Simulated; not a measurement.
# Lu2Si2Al, PBE: a self-consistent calculation at fixed positions

Program: an electronic-structure code (development build), plane waves with its own PAW datasets. The cell is strained, with displaced atoms. It was generated, and needn't be a real material.

## Input

Lengths are in Å, energies in eV and positions fractional. Keys for the starting density, mixing and convergence are left out.

```yaml
crystal:
  lattice:
    - [0.005967, 0.031508, 3.991786]
    - [4.186357, -2.839914, 1.979875]
    - [4.170915, 2.82583, -1.967323]
  atoms:
    - { symbol: Lu, position: [0.490846, 0.711249, 0.728991] }
    - { symbol: Lu, position: [0.502177, 0.335228, 0.289189] }
    - { symbol: Si, position: [0.822962, 0.769708, 0.259514] }
    - { symbol: Si, position: [0.158064, 0.347445, 0.689357] }
    - { symbol: Al, position: [0.035444, 0.971801, 0.9748] }
kpoints:
  mp_grid: { grid: [6, 4, 4], shift: [0.5, 0.5, 0.5] }
magnetization:
  spin_polarized: false
scf:
  occupations: { method: fermi_dirac }
  lower_state_search: "off"
hamiltonian:
  pseudopotentials: { kind: paw }
  xc: pbe
basis:
  ecutwfc: 420
```

## Result

- Free energy: -31276.3978 eV per cell, -6255.2796 eV per atom (its zero depends on the PAW datasets)
- Energy extrapolated to zero smearing: -31276.3630 eV per cell
- Valence electrons: 61
- k-points at the start of the run: 48
- Spin: not polarised

Electrons near each atom are the smooth valence density's integral over a sphere (radii in Å: Lu 1.40, Si 1.40, Al 1.40). The spheres may overlap, only waves up to 11 Å⁻¹ are summed, and the values aren't ionic charges.

| Atom | Electrons |
|---|---|
| Lu 1 | 23.05 |
| Lu 2 | 22.97 |
| Si 3 | 3.64 |
| Si 4 | 3.52 |
| Al 5 | 2.30 |

Long-wave Fourier components of the smooth valence density, as its integral over the cell times exp(-iG·r), in electrons:

| h k l | d, Å | Re | Im |
|---|---|---|---|
| 0 1 0 | 4.715 | -15.4 | 3.07 |
| 0 0 1 | 4.700 | -7.38 | 0.56 |
| 0 1 1 | 4.179 | -27.7 | 6.38 |
| 1 1 0 | 3.606 | 13.4 | -0.96 |
| 1 0 -1 | 3.598 | 3.42 | 0.42 |
| 1 0 0 | 3.293 | -34.0 | -0.89 |
| 1 1 -1 | 3.245 | -34.3 | 2.26 |
| 0 1 -1 | 2.848 | 31.4 | -1.91 |
| 1 1 1 | 2.587 | 25.8 | -4.62 |
| 1 -1 -1 | 2.586 | 26.8 | 6.02 |
| 1 2 0 | 2.568 | 20.6 | -5.61 |
| 1 0 -2 | 2.558 | 28.8 | 3.90 |
| 0 2 1 | 2.506 | 23.4 | -8.31 |
| 0 1 2 | 2.499 | 20.3 | -5.35 |

This state isn't known to be the ground state.
